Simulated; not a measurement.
# PrB2, PBE: a self-consistent calculation at fixed positions

Program: an electronic-structure code (development build), plane waves with its own PAW datasets. The cell is a known structure type with other elements put in, then strained and with its atoms displaced. It was generated, and needn't be a real material.

## Input

Lengths are in Å, energies in eV and positions fractional. Keys for the starting density, mixing and convergence are left out.

```yaml
crystal:
  lattice:
    - [1.778461, 3.138369, 0.072103]
    - [-1.694972, 3.090167, 0.043458]
    - [0.030599, 0.071269, 3.613232]
  atoms:
    - { symbol: Pr, position: [0.087792, 0.924044, 0.972711] }
    - { symbol: B, position: [0.404657, 0.317932, 0.542556] }
    - { symbol: B, position: [0.597234, 0.723784, 0.484425] }
kpoints:
  mp_grid: { grid: [6, 6, 5], shift: [0.5, 0.0, 0.0] }
magnetization:
  spin_polarized: false
scf:
  occupations: { method: fermi_dirac }
  lower_state_search: "off"
hamiltonian:
  pseudopotentials: { kind: paw }
  xc: pbe
basis:
  ecutwfc: 420
```

## Result

- Free energy: -7245.9271 eV per cell, -2415.3090 eV per atom (its zero depends on the PAW datasets)
- Energy extrapolated to zero smearing: -7245.8148 eV per cell
- Valence electrons: 19
- k-points at the start of the run: 90
- Spin: not polarised

Electrons near each atom are the smooth valence density's integral over a sphere (radii in Å: Pr 1.40, B 1.15). The spheres may overlap, only waves up to 11 Å⁻¹ are summed, and the values aren't ionic charges.

| Atom | Electrons |
|---|---|
| Pr 1 | 10.75 |
| B 2 | 2.89 |
| B 3 | 2.92 |

Long-wave Fourier components of the smooth valence density, as its integral over the cell times exp(-iG·r), in electrons:

| h k l | d, Å | Re | Im |
|---|---|---|---|
| 0 0 1 | 3.611 | 3.53 | 1.57 |
| 1 1 0 | 3.112 | 4.96 | -0.33 |
| 1 0 0 | 3.067 | 2.46 | -3.06 |
| 0 1 0 | 2.998 | 4.13 | 2.72 |
| 1 1 1 | 2.403 | 3.88 | 0.32 |
| 1 0 1 | 2.377 | 4.99 | -1.48 |
| 1 1 -1 | 2.314 | 4.08 | -0.85 |
| 0 1 1 | 2.312 | 3.45 | 1.83 |
| 0 1 -1 | 2.302 | 3.37 | 1.00 |
| 1 0 -1 | 2.301 | 3.59 | -2.06 |
| 0 0 2 | 1.806 | 1.90 | 0.41 |
| 2 1 0 | 1.802 | 1.68 | -0.98 |
| 1 2 0 | 1.760 | 1.66 | 0.45 |
| 1 -1 0 | 1.736 | 0.95 | -1.04 |

This state isn't known to be the ground state.
